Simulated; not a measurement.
# Fe2Rb2S4, PBE with spin-orbit coupling: a self-consistent calculation at fixed positions

Program: an electronic-structure code (development build), plane waves with its own PAW datasets. The cell is strained, with displaced atoms. It was generated, and needn't be a real material.

## Input

Lengths are in Å, energies in eV and positions fractional. Keys for the starting density, mixing and convergence are left out.

```yaml
crystal:
  lattice:
    - [3.615641, 5.874724, -0.039298]
    - [3.655186, -5.899082, -0.016777]
    - [2.089911, 0.002814, -5.096938]
  atoms:
    - { symbol: Fe, position: [0.989435, 0.979071, 0.741642], spin: 4, spin_axis: [0.52413, 0.85162, -0.0057] }
    - { symbol: Fe, position: [0.002278, 0.003781, 0.267963], spin: 4, spin_axis: [0.52413, 0.85162, -0.0057] }
    - { symbol: Rb, position: [0.365165, 0.649125, 0.752569] }
    - { symbol: Rb, position: [0.644624, 0.350381, 0.267299] }
    - { symbol: S, position: [0.31633, 0.104822, 0.903354] }
    - { symbol: S, position: [0.890945, 0.663778, 0.617239] }
    - { symbol: S, position: [0.686289, 0.896585, 0.089684] }
    - { symbol: S, position: [0.086404, 0.282082, 0.422728] }
kpoints:
  mp_grid: { grid: [3, 3, 4], shift: [0.0, 0.5, 0.0] }
magnetization:
  noncollinear: true
  spin_orbit: true
scf:
  occupations: { method: fermi_dirac }
hamiltonian:
  pseudopotentials: { kind: paw_fr }
  xc: pbe
basis:
  ecutwfc: 420
```

## Result

The moments were held by a constraint that the input above leaves out: spin_locking {"lock_directions": true}.

- Free energy: -19110.8065 eV per cell, -2388.8508 eV per atom (its zero depends on the PAW datasets)
- Energy extrapolated to zero smearing: -19110.7332 eV per cell
- Valence electrons: 74
- k-points at the start of the run: 36
- Spin: spinor wavefunctions
- Total spin moment of the cell: about (3.2, 5.2, 0.0) μB

Electrons near each atom are the smooth valence density's integral over a sphere (radii in Å: Fe 1.40, Rb 1.40, S 1.32). The spheres may overlap, only waves up to 11 Å⁻¹ are summed, and the values aren't ionic charges. The spin moments are the program's own, under a smooth weight round each atom that overlaps its neighbours', so an atom can show some of a neighbour's spin and they needn't add up to the total.

| Atom | Electrons | Spin moment (x, y, z), μB |
|---|---|---|
| Fe 1 | 15.76 | 1.24, 2.02, -0.01 |
| Fe 2 | 15.63 | 1.34, 2.18, -0.01 |
| Rb 3 | 7.45 | 0.00, 0.01, 0.00 |
| Rb 4 | 7.46 | 0.00, 0.01, 0.00 |
| S 5 | 5.22 | 0.07, 0.11, 0.00 |
| S 6 | 5.27 | 0.07, 0.12, 0.00 |
| S 7 | 5.25 | 0.07, 0.12, 0.00 |
| S 8 | 5.43 | 0.09, 0.14, 0.00 |

Long-wave Fourier components of the smooth valence density, as its integral over the cell times exp(-iG·r), in electrons:

| h k l | d, Å | Re | Im |
|---|---|---|---|
| 1 -1 0 | 5.887 | 30.1 | -0.98 |
| 0 1 0 | 5.846 | 24.6 | 0.92 |
| 1 0 0 | 5.808 | 23.8 | 1.64 |
| 0 0 1 | 5.081 | -2.70 | 1.24 |
| 0 1 1 | 4.691 | -7.34 | 0.52 |
| 1 0 1 | 4.685 | -0.67 | -0.41 |
| 1 -1 1 | 3.854 | -3.45 | 0.58 |
| 1 -1 -1 | 3.839 | -0.50 | 0.23 |
| 1 1 1 | 3.486 | -5.42 | -0.03 |
| 1 -2 0 | 3.398 | 31.7 | -0.52 |
| 2 -1 0 | 3.376 | 31.1 | -0.63 |
| 1 1 0 | 3.353 | 22.9 | 0.45 |
| 0 1 -1 | 3.323 | 14.6 | 1.94 |
| 1 0 -1 | 3.311 | -15.2 | -0.53 |
